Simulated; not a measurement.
# Pb2Ho2, r2SCAN: a self-consistent calculation at fixed positions

Program: an electronic-structure code (development build), plane waves with its own PAW datasets. The cell is a known structure type with other elements put in, at an estimated volume. It was generated, and needn't be a real material.

## Input

Lengths are in Å, energies in eV and positions fractional. Keys for the starting density, mixing and convergence are left out.

```yaml
crystal:
  lattice:
    - [4.45677131, 0.0, 0.0]
    - [0.0, 4.45677131, 0.0]
    - [0.0, 0.0, 5.63849037]
  atoms:
    - { symbol: Pb, position: [0.25, 0.25, 0.237] }
    - { symbol: Pb, position: [0.75, 0.75, 0.763] }
    - { symbol: Ho, position: [0.75, 0.25, 0.0] }
    - { symbol: Ho, position: [0.25, 0.75, 0.0] }
kpoints:
  mp_grid: { grid: [4, 4, 3], shift: [0.0, 0.0, 0.5] }
magnetization:
  spin_polarized: false
scf:
  occupations: { method: fermi_dirac }
  lower_state_search: standard
hamiltonian:
  pseudopotentials: { kind: paw }
  xc: r2scan
basis:
  ecutwfc: 500
```

## Result

- Free energy: -46490.3051 eV per cell, -11622.5763 eV per atom (its zero depends on the PAW datasets)
- Energy extrapolated to zero smearing: -46490.0353 eV per cell
- Valence electrons: 70
- k-points at the start of the run: 26 (the crystal's symmetry wasn't imposed)
- Spin: not polarised

Electrons near each atom are the smooth valence density's integral over a sphere (radii in Å: Pb 1.40, Ho 1.40). The spheres may overlap, only waves up to 11 Å⁻¹ are summed, and the values aren't ionic charges.

| Atom | Electrons |
|---|---|
| Pb 1 | 12.59 |
| Pb 2 | 12.59 |
| Ho 3 | 19.59 |
| Ho 4 | 19.59 |

Long-wave Fourier components of the smooth valence density, as its integral over the cell times exp(-iG·r), in electrons:

| h k l | d, Å | Re | Im |
|---|---|---|---|
| 0 0 1 | 5.638 | 38.1 | 0.00 |
| 0 1 1 | 3.496 | -17.3 | 0.00 |
| 0 1 -1 | 3.496 | 17.3 | 0.00 |
| 1 0 1 | 3.496 | -17.3 | 0.00 |
| 1 0 -1 | 3.496 | 17.3 | 0.00 |
| 1 1 0 | 3.151 | 12.3 | 0.00 |
| 1 -1 0 | 3.151 | -12.3 | 0.00 |
| 0 0 2 | 2.819 | 12.4 | 0.00 |
| 1 1 1 | 2.751 | 24.3 | 0.00 |
| 1 1 -1 | 2.751 | 24.3 | 0.00 |
| 1 -1 1 | 2.751 | -24.3 | 0.00 |
| 1 -1 -1 | 2.751 | -24.3 | 0.00 |
| 0 1 2 | 2.383 | -2.05 | 0.00 |
| 0 1 -2 | 2.383 | 2.05 | 0.00 |

This state isn't known to be the ground state.
